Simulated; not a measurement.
# Mg2S2O7, r2SCAN: a self-consistent calculation at fixed positions

Program: an electronic-structure code (development build), plane waves with its own PAW datasets. The cell is a crystal's, with a point defect. It was generated, and needn't be a real material.

## Input

Lengths are in Å, energies in eV and positions fractional. Keys for the starting density, mixing and convergence are left out.

```yaml
crystal:
  lattice:
    - [2.569678, 3.846378, -0.00348]
    - [2.520318, -3.813951, 0.07247]
    - [-0.086317, 0.062425, -6.572007]
  atoms:
    - { symbol: Mg, position: [0.986991, 0.986856, 0.982201] }
    - { symbol: Mg, position: [0.98281, 0.99845, 0.513289] }
    - { symbol: S, position: [0.33766, 0.642238, 0.755545] }
    - { symbol: S, position: [0.639682, 0.335694, 0.239648] }
    - { symbol: O, position: [0.257028, 0.7585, 0.949009] }
    - { symbol: O, position: [0.75667, 0.26227, 0.427056] }
    - { symbol: O, position: [0.745289, 0.252095, 0.057254] }
    - { symbol: O, position: [0.252886, 0.759492, 0.566751] }
    - { symbol: O, position: [0.709342, 0.794936, 0.727501] }
    - { symbol: O, position: [0.774159, 0.714269, 0.253881] }
    - { symbol: O, position: [0.232681, 0.321534, 0.75601] }
kpoints:
  mp_grid: { grid: [4, 4, 3], shift: [0.5, 0.0, 0.5] }
magnetization:
  spin_polarized: false
scf:
  occupations: { method: cold, width: 0.0325 }
  lower_state_search: "off"
hamiltonian:
  pseudopotentials: { kind: paw }
  xc: r2scan
total_charge: 2
basis:
  ecutwfc: 500
```

## Result

- Free energy: -9655.5477 eV per cell, -877.7771 eV per atom (its zero depends on the PAW datasets)
- Energy extrapolated to zero smearing: -9655.5477 eV per cell
- Valence electrons: 72
- k-points at the start of the run: 24
- Spin: not polarised

Electrons near each atom are the smooth valence density's integral over a sphere (radii in Å: Mg 1.40, S 1.32, O 0.95). The spheres may overlap, only waves up to 11 Å⁻¹ are summed, and the values aren't ionic charges.

| Atom | Electrons |
|---|---|
| Mg 1 | 9.39 |
| Mg 2 | 9.58 |
| S 3 | 10.25 |
| S 4 | 8.70 |
| O 5 | 5.96 |
| O 6 | 5.90 |
| O 7 | 6.00 |
| O 8 | 5.89 |
| O 9 | 5.83 |
| O 10 | 5.75 |
| O 11 | 6.15 |

Long-wave Fourier components of the smooth valence density, as its integral over the cell times exp(-iG·r), in electrons:

| h k l | d, Å | Re | Im |
|---|---|---|---|
| 0 0 1 | 6.569 | 0.13 | 7.09 |
| 1 0 0 | 4.264 | 11.5 | 6.37 |
| 0 1 0 | 4.213 | 10.1 | 6.10 |
| 1 -1 0 | 3.829 | 6.33 | 3.49 |
| 0 1 -1 | 3.601 | 7.35 | -2.44 |
| 1 0 -1 | 3.596 | -17.4 | -1.48 |
| 1 0 1 | 3.558 | 16.5 | -0.81 |
| 0 1 1 | 3.494 | -7.50 | 1.42 |
| 1 -1 1 | 3.337 | -12.6 | 4.63 |
| 0 0 2 | 3.285 | 8.67 | -0.52 |
| 1 -1 -1 | 3.280 | 10.3 | -6.40 |
| 0 1 -2 | 2.633 | 14.9 | -2.32 |
| 1 0 -2 | 2.617 | 14.3 | -3.76 |
| 1 0 2 | 2.588 | 15.0 | -1.77 |

This state isn't known to be the ground state.
